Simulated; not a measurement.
# GdCu, PBE: a self-consistent calculation at fixed positions

Program: an electronic-structure code (development build), plane waves with its own PAW datasets. The cell matches entry 2310294 of the Crystallography Open Database, at 1.032 times its volume per atom.

## Input

Lengths are in Å, energies in eV and positions fractional. Keys for the starting density, mixing and convergence are left out.

```yaml
crystal:
  lattice:
    - [3.538548, 0.0, 0.0]
    - [0.0, 3.538548, 0.0]
    - [0.0, 0.0, 3.538548]
  atoms:
    - { symbol: Gd, position: [0.5, 0.5, 0.5] }
    - { symbol: Cu, position: [0.0, 0.0, 0.0] }
kpoints:
  mp_grid: { grid: [5, 5, 5], shift: [0.5, 0.5, 0.5] }
magnetization:
  spin_polarized: false
scf:
  occupations: { method: fermi_dirac }
  lower_state_search: "off"
hamiltonian:
  pseudopotentials: { kind: paw }
  xc: pbe
basis:
  ecutwfc: 420
```

## Result

- Free energy: -15950.8331 eV per cell, -7975.4166 eV per atom (its zero depends on the PAW datasets)
- Energy extrapolated to zero smearing: -15950.4156 eV per cell
- Valence electrons: 37
- k-points at the start of the run: 10
- Spin: not polarised

Electrons near each atom are the smooth valence density's integral over a sphere (radii in Å: Gd 1.40, Cu 1.40). The spheres may overlap, only waves up to 11 Å⁻¹ are summed, and the values aren't ionic charges.

| Atom | Electrons |
|---|---|
| Gd 1 | 15.93 |
| Cu 2 | 18.44 |

Long-wave Fourier components of the smooth valence density, as its integral over the cell times exp(-iG·r), in electrons:

| h k l | d, Å | Re | Im |
|---|---|---|---|
| 0 0 1 | 3.538 | 3.68 | 0.00 |
| 0 1 0 | 3.538 | 3.68 | 0.00 |
| 1 0 0 | 3.538 | 3.68 | 0.00 |
| 0 1 1 | 2.502 | 22.1 | 0.00 |
| 0 1 -1 | 2.502 | 22.1 | 0.00 |
| 1 0 1 | 2.502 | 22.1 | 0.00 |
| 1 0 -1 | 2.502 | 22.1 | 0.00 |
| 1 1 0 | 2.502 | 22.1 | 0.00 |
| 1 -1 0 | 2.502 | 22.1 | 0.00 |
| 1 1 1 | 2.043 | 4.56 | 0.00 |
| 1 1 -1 | 2.043 | 4.56 | 0.00 |
| 1 -1 1 | 2.043 | 4.56 | 0.00 |
| 1 -1 -1 | 2.043 | 4.56 | 0.00 |
| 0 0 2 | 1.769 | 15.5 | 0.00 |

This state isn't known to be the ground state.
